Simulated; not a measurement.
# CuMg11F24, LDA +U: a self-consistent calculation at fixed positions

Program: an electronic-structure code (development build), plane waves with its own PAW datasets. The cell is a crystal's, with a point defect. It was generated, and needn't be a real material.

## Input

Lengths are in Å, energies in eV and positions fractional. Keys for the starting density, mixing and convergence are left out.

```yaml
crystal:
  lattice:
    - [4.6382055, 4.6382055, 0.0]
    - [-4.6382055, 4.6382055, 0.0]
    - [0.0, 0.0, 9.18364689]
  atoms:
    - { symbol: Cu, position: [0.0, 0.0, 0.0], spin: 2.0 }
    - { symbol: Mg, position: [0.0, 0.0, 0.333333333] }
    - { symbol: Mg, position: [0.0, 0.0, 0.666666667] }
    - { symbol: Mg, position: [0.5, 0.5, 0.0] }
    - { symbol: Mg, position: [0.5, 0.5, 0.333333333] }
    - { symbol: Mg, position: [0.5, 0.5, 0.666666667] }
    - { symbol: Mg, position: [0.5, 0.0, 0.166666667] }
    - { symbol: Mg, position: [0.5, 0.0, 0.5] }
    - { symbol: Mg, position: [0.5, 0.0, 0.833333333] }
    - { symbol: Mg, position: [0.0, 0.5, 0.166666667] }
    - { symbol: Mg, position: [0.0, 0.5, 0.5] }
    - { symbol: Mg, position: [0.0, 0.5, 0.833333333] }
    - { symbol: F, position: [0.311043126, 0.0, 0.0] }
    - { symbol: F, position: [0.304, 0.0, 0.333333333] }
    - { symbol: F, position: [0.304, 0.0, 0.666666667] }
    - { symbol: F, position: [0.804, 0.5, 0.0] }
    - { symbol: F, position: [0.804, 0.5, 0.333333333] }
    - { symbol: F, position: [0.804, 0.5, 0.666666667] }
    - { symbol: F, position: [0.688956874, 0.0, 0.0] }
    - { symbol: F, position: [0.696, 0.0, 0.333333333] }
    - { symbol: F, position: [0.696, 0.0, 0.666666667] }
    - { symbol: F, position: [0.196, 0.5, 0.0] }
    - { symbol: F, position: [0.196, 0.5, 0.333333333] }
    - { symbol: F, position: [0.196, 0.5, 0.666666667] }
    - { symbol: F, position: [0.5, 0.696, 0.166666667] }
    - { symbol: F, position: [0.5, 0.696, 0.5] }
    - { symbol: F, position: [0.5, 0.696, 0.833333333] }
    - { symbol: F, position: [0.0, 0.200529948, 0.170518663] }
    - { symbol: F, position: [0.0, 0.196, 0.5] }
    - { symbol: F, position: [0.0, 0.200529948, 0.829481337] }
    - { symbol: F, position: [0.5, 0.304, 0.166666667] }
    - { symbol: F, position: [0.5, 0.304, 0.5] }
    - { symbol: F, position: [0.5, 0.304, 0.833333333] }
    - { symbol: F, position: [0.0, 0.799470052, 0.170518663] }
    - { symbol: F, position: [0.0, 0.804, 0.5] }
    - { symbol: F, position: [0.0, 0.799470052, 0.829481337] }
kpoints:
  mp_grid: { grid: [3, 3, 2], shift: [0.5, 0.5, 0.5] }
magnetization:
  spin_polarized: true
scf:
  occupations: { method: fermi_dirac }
hamiltonian:
  pseudopotentials: { kind: paw }
  xc: lda
  hubbard:
    projectors: all-electron-ortho-atomic
    sites: [{ species: Cu, l: d, u_eff: 5.08 }]
basis:
  ecutwfc: 420
total_charge: 1
```

## Result

- Free energy: -46580.7733 eV per cell, -1293.9104 eV per atom (its zero depends on the PAW datasets)
- Energy extrapolated to zero smearing: -46580.6622 eV per cell
- Valence electrons: 296
- k-points at the start of the run: 4
- Spin: collinear

Electrons near each atom are the smooth valence density's integral over a sphere (radii in Å: Cu 1.40, Mg 1.40, F 0.96). The spheres may overlap, only waves up to 11 Å⁻¹ are summed, and the values aren't ionic charges. The spin moments are the program's own, from other spheres that don't overlap.

| Atom | Electrons | Spin moment, μB |
|---|---|---|
| Cu 1 | 18.48 | 0.91 |
| Mg 2 | 9.88 | 0.00 |
| Mg 3 | 9.88 | 0.00 |
| Mg 4 | 9.85 | 0.00 |
| Mg 5 | 9.85 | 0.00 |
| Mg 6 | 9.85 | 0.00 |
| Mg 7 | 9.92 | 0.00 |
| Mg 8 | 9.85 | 0.00 |
| Mg 9 | 9.92 | 0.00 |
| Mg 10 | 9.92 | 0.00 |
| Mg 11 | 9.85 | 0.00 |
| Mg 12 | 9.92 | 0.00 |
| F 13 | 6.70 | 0.09 |
| F 14 | 6.73 | 0.00 |
| F 15 | 6.73 | 0.00 |
| F 16 | 6.73 | 0.00 |
| F 17 | 6.73 | 0.01 |
| F 18 | 6.73 | 0.01 |
| F 19 | 6.70 | 0.09 |
| F 20 | 6.73 | 0.00 |
| F 21 | 6.73 | 0.00 |
| F 22 | 6.73 | 0.00 |
| F 23 | 6.73 | 0.01 |
| F 24 | 6.73 | 0.01 |
| F 25 | 6.73 | 0.00 |
| F 26 | 6.73 | 0.00 |
| F 27 | 6.73 | 0.00 |
| F 28 | 6.69 | 0.10 |
| F 29 | 6.73 | 0.00 |
| F 30 | 6.69 | 0.10 |
| F 31 | 6.73 | 0.00 |
| F 32 | 6.73 | 0.00 |
| F 33 | 6.73 | 0.00 |
| F 34 | 6.69 | 0.10 |
| F 35 | 6.73 | 0.00 |
| F 36 | 6.69 | 0.10 |

Eigenvalues of the Hubbard occupation matrices (spin up; spin down):

- Cu 1 3d: 0.99 0.99 1.00 1.00 1.00; 0.35 0.78 1.00 1.00 1.00

Long-wave Fourier components of the smooth valence density, as its integral over the cell times exp(-iG·r), in electrons:

| h k l | d, Å | Re | Im |
|---|---|---|---|
| 0 0 1 | 9.184 | 8.13 | 0.00 |
| 0 1 0 | 6.559 | 7.76 | 0.00 |
| 1 0 0 | 6.559 | 7.90 | 0.00 |
| 0 1 1 | 5.338 | 7.76 | 0.00 |
| 0 1 -1 | 5.338 | 7.76 | 0.00 |
| 1 0 1 | 5.338 | 7.25 | 0.00 |
| 1 0 -1 | 5.338 | 7.25 | 0.00 |
| 1 1 0 | 4.638 | 6.97 | 0.00 |
| 1 -1 0 | 4.638 | 6.97 | 0.00 |
| 0 0 2 | 4.592 | 7.18 | 0.00 |
| 1 1 1 | 4.140 | 7.00 | 0.00 |
| 1 1 -1 | 4.140 | 7.00 | 0.00 |
| 1 -1 1 | 4.140 | 7.00 | 0.00 |
| 1 -1 -1 | 4.140 | 7.00 | 0.00 |

This state isn't known to be the ground state.
